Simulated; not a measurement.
# In2Li4Au2, PBE: a self-consistent calculation at fixed positions

Program: an electronic-structure code (development build), plane waves with its own PAW datasets. The cell is strained, with displaced atoms. It was generated, and needn't be a real material.

## Input

Lengths are in Å, energies in eV and positions fractional. Keys for the starting density, mixing and convergence are left out.

```yaml
crystal:
  lattice:
    - [-3.294624, 0.001346, 3.105053]
    - [3.370156, 0.015976, 3.180585]
    - [0.01463, 6.328886, 0.017323]
  atoms:
    - { symbol: In, position: [0.005377, 0.008751, 0.973551] }
    - { symbol: In, position: [0.494308, 0.51715, 0.482908] }
    - { symbol: Li, position: [0.030429, 0.512206, 0.256051] }
    - { symbol: Li, position: [0.518729, 0.010051, 0.744858] }
    - { symbol: Au, position: [0.009608, 0.506299, 0.752016] }
    - { symbol: Au, position: [0.484341, 0.998807, 0.253411] }
    - { symbol: Li, position: [0.996251, 0.97596, 0.509929] }
    - { symbol: Li, position: [0.491211, 0.5099, 0.024895] }
kpoints:
  mp_grid: { grid: [4, 4, 3], shift: [0.0, 0.5, 0.5] }
magnetization:
  spin_polarized: false
scf:
  occupations: { method: fermi_dirac }
  lower_state_search: "off"
hamiltonian:
  pseudopotentials: { kind: paw }
  xc: pbe
basis:
  ecutwfc: 420
```

## Result

- Free energy: -38316.5743 eV per cell, -4789.5718 eV per atom (its zero depends on the PAW datasets)
- Energy extrapolated to zero smearing: -38316.5394 eV per cell
- Valence electrons: 76
- k-points at the start of the run: 24
- Spin: not polarised

Electrons near each atom are the smooth valence density's integral over a sphere (radii in Å: In 1.40, Li 1.40, Au 1.40). The spheres may overlap, only waves up to 11 Å⁻¹ are summed, and the values aren't ionic charges.

| Atom | Electrons |
|---|---|
| In 1 | 11.60 |
| In 2 | 11.62 |
| Li 3 | 2.80 |
| Li 4 | 2.78 |
| Au 5 | 17.92 |
| Au 6 | 17.91 |
| Li 7 | 2.83 |
| Li 8 | 2.81 |

Long-wave Fourier components of the smooth valence density, as its integral over the cell times exp(-iG·r), in electrons:

| h k l | d, Å | Re | Im |
|---|---|---|---|
| 0 0 1 | 6.329 | -0.45 | 0.42 |
| 0 1 0 | 4.626 | 0.04 | 1.79 |
| 1 0 0 | 4.519 | 0.02 | -3.36 |
| 0 1 1 | 3.747 | 13.1 | -22.2 |
| 0 1 -1 | 3.722 | 13.0 | 18.9 |
| 1 0 1 | 3.679 | 12.6 | 25.9 |
| 1 0 -1 | 3.676 | 14.9 | -26.1 |
| 1 -1 0 | 3.332 | -9.05 | 0.78 |
| 0 0 2 | 3.164 | -9.33 | 4.34 |
| 1 1 0 | 3.142 | -8.44 | -0.16 |
| 1 -1 -1 | 2.954 | 1.26 | -0.64 |
| 1 -1 1 | 2.943 | -0.80 | -0.22 |
| 1 1 1 | 2.821 | -1.94 | -0.23 |
| 1 1 -1 | 2.808 | 2.26 | -0.62 |

This state isn't known to be the ground state.
